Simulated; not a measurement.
# Zr6Bi6, a composed functional: a self-consistent calculation at fixed positions

Program: an electronic-structure code (development build), plane waves with its own PAW datasets. The cell is strained, with displaced atoms. It was generated, and needn't be a real material.

## Input

Lengths are in Å, energies in eV and positions fractional. Keys for the starting density, mixing and convergence are left out.

```yaml
crystal:
  lattice:
    - [3.797855, 0.013709, 0.033311]
    - [1.879793, -5.335693, 0.02984]
    - [-0.123686, 0.035072, -14.147605]
  atoms:
    - { symbol: Zr, position: [0.106449, 0.888375, 0.890662] }
    - { symbol: Zr, position: [0.890641, 0.18389, 0.387489] }
    - { symbol: Zr, position: [0.948914, 0.137757, 0.112693] }
    - { symbol: Zr, position: [0.128388, 0.856887, 0.61148] }
    - { symbol: Zr, position: [0.392839, 0.213859, 0.751666] }
    - { symbol: Zr, position: [0.590807, 0.79174, 0.244893] }
    - { symbol: Bi, position: [0.610749, 0.640665, 0.735785] }
    - { symbol: Bi, position: [0.349232, 0.359317, 0.251475] }
    - { symbol: Bi, position: [0.699378, 0.704819, 0.464386] }
    - { symbol: Bi, position: [0.330891, 0.273535, 0.952338] }
    - { symbol: Bi, position: [0.343917, 0.301402, 0.568646] }
    - { symbol: Bi, position: [0.663462, 0.724806, 0.054438] }
kpoints:
  mp_grid: { grid: [5, 4, 2], shift: [0.0, 0.0, 0.0] }
magnetization:
  spin_polarized: false
scf:
  occupations: { method: gaussian, width: 0.1341 }
  lower_state_search: "off"
hamiltonian:
  pseudopotentials: { kind: paw }
  xc: { exchange: r2scan, correlation: pbesol }
basis:
  ecutwfc: 500
```

## Result

- Free energy: -99769.1437 eV per cell, -8314.0953 eV per atom (its zero depends on the PAW datasets)
- Energy extrapolated to zero smearing: -99769.1196 eV per cell
- Valence electrons: 162
- k-points at the start of the run: 22
- Spin: not polarised

Electrons near each atom are the smooth valence density's integral over a sphere (radii in Å: Zr 1.40, Bi 1.40). The spheres may overlap, only waves up to 11 Å⁻¹ are summed, and the values aren't ionic charges.

| Atom | Electrons |
|---|---|
| Zr 1 | 10.02 |
| Zr 2 | 9.96 |
| Zr 3 | 10.04 |
| Zr 4 | 10.24 |
| Zr 5 | 10.15 |
| Zr 6 | 10.02 |
| Bi 7 | 13.27 |
| Bi 8 | 13.26 |
| Bi 9 | 13.08 |
| Bi 10 | 13.15 |
| Bi 11 | 13.16 |
| Bi 12 | 13.13 |

Long-wave Fourier components of the smooth valence density, as its integral over the cell times exp(-iG·r), in electrons:

| h k l | d, Å | Re | Im |
|---|---|---|---|
| 0 0 1 | 14.146 | -0.63 | 1.97 |
| 0 0 2 | 7.073 | 1.63 | -7.81 |
| 0 1 0 | 5.342 | 1.36 | -2.28 |
| 0 1 -1 | 5.006 | 10.8 | -2.31 |
| 0 1 1 | 4.989 | 2.63 | -0.60 |
| 0 0 3 | 4.715 | 3.39 | 3.73 |
| 0 1 -2 | 4.273 | 0.06 | 0.88 |
| 0 1 2 | 4.253 | 10.5 | 3.86 |
| 1 0 0 | 3.586 | -19.0 | -4.15 |
| 1 1 0 | 3.570 | -14.6 | -4.96 |
| 0 1 -3 | 3.544 | -13.0 | -5.45 |
| 0 0 4 | 3.537 | 15.3 | 1.56 |
| 0 1 3 | 3.526 | 9.02 | -2.99 |
| 1 0 -1 | 3.489 | -14.4 | 0.34 |

This state isn't known to be the ground state.
